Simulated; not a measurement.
# SiOs2Er3Mn3, PBE: a self-consistent calculation at fixed positions

Program: an electronic-structure code (development build), plane waves with its own PAW datasets. The cell is a known structure type with other elements put in, then strained and with its atoms displaced. It was generated, and needn't be a real material.

## Input

Lengths are in Å, energies in eV and positions fractional. Keys for the starting density, mixing and convergence are left out.

```yaml
crystal:
  lattice:
    - [3.284301, 5.656703, -0.030998]
    - [-3.55625, 5.813713, -0.104171]
    - [0.044617, -0.047584, 4.186092]
  atoms:
    - { symbol: Si, position: [0.002611, 0.996056, 0.518311] }
    - { symbol: Os, position: [0.315837, 0.365521, 0.023754] }
    - { symbol: Os, position: [0.647813, 0.650137, 0.984347] }
    - { symbol: Er, position: [0.509339, 0.477168, 0.457771] }
    - { symbol: Er, position: [0.438019, 0.029292, 0.544955] }
    - { symbol: Er, position: [0.010282, 0.561673, 0.586952] }
    - { symbol: Mn, position: [0.232613, 0.799997, 0.011643] }
    - { symbol: Mn, position: [0.804042, 0.984328, 0.904622] }
    - { symbol: Mn, position: [0.965055, 0.265038, 0.982288] }
kpoints:
  mp_grid: { grid: [3, 3, 4], shift: [0.5, 0.0, 0.5] }
magnetization:
  spin_polarized: false
scf:
  occupations: { method: fermi_dirac }
  lower_state_search: "off"
hamiltonian:
  pseudopotentials: { kind: paw }
  xc: pbe
basis:
  ecutwfc: 420
```

## Result

- Free energy: -71356.6344 eV per cell, -7928.5149 eV per atom (its zero depends on the PAW datasets)
- Energy extrapolated to zero smearing: -71355.7991 eV per cell
- Valence electrons: 147
- k-points at the start of the run: 18
- Spin: not polarised

Electrons near each atom are the smooth valence density's integral over a sphere (radii in Å: Si 1.40, Os 1.40, Er 1.40, Mn 1.40). The spheres may overlap, only waves up to 11 Å⁻¹ are summed, and the values aren't ionic charges.

| Atom | Electrons |
|---|---|
| Si 1 | 3.62 |
| Os 2 | 14.96 |
| Os 3 | 14.93 |
| Er 4 | 20.38 |
| Er 5 | 20.13 |
| Er 6 | 20.32 |
| Mn 7 | 14.71 |
| Mn 8 | 14.69 |
| Mn 9 | 14.54 |

Long-wave Fourier components of the smooth valence density, as its integral over the cell times exp(-iG·r), in electrons:

| h k l | d, Å | Re | Im |
|---|---|---|---|
| 0 1 0 | 5.993 | -16.1 | 2.67 |
| 1 0 0 | 5.753 | -9.51 | -6.81 |
| 1 1 0 | 5.729 | -5.79 | 2.51 |
| 0 0 1 | 4.185 | 7.81 | 16.5 |
| 0 1 -1 | 3.480 | 13.5 | -6.57 |
| 1 -1 0 | 3.417 | -0.03 | 2.77 |
| 1 1 -1 | 3.416 | 22.6 | 5.40 |
| 1 2 0 | 3.402 | -3.54 | 5.26 |
| 1 0 1 | 3.394 | 12.3 | 16.3 |
| 0 1 1 | 3.384 | 6.58 | 8.29 |
| 1 0 -1 | 3.374 | 26.0 | -7.04 |
| 1 1 1 | 3.344 | 12.4 | -23.0 |
| 2 1 0 | 3.270 | -1.92 | 4.19 |
| 0 2 0 | 2.996 | 26.7 | -0.69 |

This state isn't known to be the ground state.
